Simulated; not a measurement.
# Li4S8, LDA: a self-consistent calculation at fixed positions

Program: an electronic-structure code (development build), plane waves with its own PAW datasets. The cell is a known structure type with other elements put in, at an estimated volume. It was generated, and needn't be a real material.

## Input

Lengths are in Å, energies in eV and positions fractional. Keys for the starting density, mixing and convergence are left out.

```yaml
crystal:
  lattice:
    - [5.382571, 0.0, 0.0]
    - [0.0, 5.382571, 0.0]
    - [0.0, 0.0, 5.382571]
  atoms:
    - { symbol: Li, position: [0.0, 0.0, 0.0] }
    - { symbol: Li, position: [0.5, 0.0, 0.5] }
    - { symbol: Li, position: [0.5, 0.5, 0.0] }
    - { symbol: Li, position: [0.0, 0.5, 0.5] }
    - { symbol: S, position: [0.3849, 0.3849, 0.3849] }
    - { symbol: S, position: [0.1151, 0.6151, 0.8849] }
    - { symbol: S, position: [0.8849, 0.1151, 0.6151] }
    - { symbol: S, position: [0.6151, 0.8849, 0.1151] }
    - { symbol: S, position: [0.6151, 0.6151, 0.6151] }
    - { symbol: S, position: [0.8849, 0.3849, 0.1151] }
    - { symbol: S, position: [0.1151, 0.8849, 0.3849] }
    - { symbol: S, position: [0.3849, 0.1151, 0.8849] }
kpoints:
  mp_grid: { grid: [4, 4, 4], shift: [0.5, 0.5, 0.5] }
magnetization:
  spin_polarized: false
scf:
  occupations: { method: fermi_dirac }
  lower_state_search: "off"
hamiltonian:
  pseudopotentials: { kind: paw }
  xc: lda
basis:
  ecutwfc: 420
```

## Result

- Free energy: -7766.5941 eV per cell, -647.2162 eV per atom (its zero depends on the PAW datasets)
- Energy extrapolated to zero smearing: -7766.4562 eV per cell
- Valence electrons: 60
- k-points at the start of the run: 4
- Spin: not polarised

Electrons near each atom are the smooth valence density's integral over a sphere (radii in Å: Li 1.40, S 1.32). The spheres may overlap, only waves up to 11 Å⁻¹ are summed, and the values aren't ionic charges.

| Atom | Electrons |
|---|---|
| Li 1 | 4.01 |
| Li 2 | 4.01 |
| Li 3 | 4.01 |
| Li 4 | 4.01 |
| S 5 | 5.34 |
| S 6 | 5.34 |
| S 7 | 5.34 |
| S 8 | 5.34 |
| S 9 | 5.34 |
| S 10 | 5.34 |
| S 11 | 5.34 |
| S 12 | 5.34 |

Long-wave Fourier components of the smooth valence density, as its integral over the cell times exp(-iG·r), in electrons:

| h k l | d, Å | Re | Im |
|---|---|---|---|
| 1 1 1 | 3.108 | -1.12 | 0.00 |
| 1 1 -1 | 3.108 | -1.12 | 0.00 |
| 1 -1 1 | 3.108 | -1.12 | 0.00 |
| 1 -1 -1 | 3.108 | -1.12 | 0.00 |
| 0 0 2 | 2.691 | 9.36 | 0.00 |
| 0 2 0 | 2.691 | 9.36 | 0.00 |
| 2 0 0 | 2.691 | 9.36 | 0.00 |
| 0 2 1 | 2.407 | 8.33 | 0.00 |
| 0 2 -1 | 2.407 | -8.33 | 0.00 |
| 1 0 2 | 2.407 | 8.33 | 0.00 |
| 1 0 -2 | 2.407 | -8.33 | 0.00 |
| 2 1 0 | 2.407 | 8.33 | 0.00 |
| 2 -1 0 | 2.407 | -8.33 | 0.00 |
| 1 2 1 | 2.197 | -4.77 | 0.00 |

This state isn't known to be the ground state.
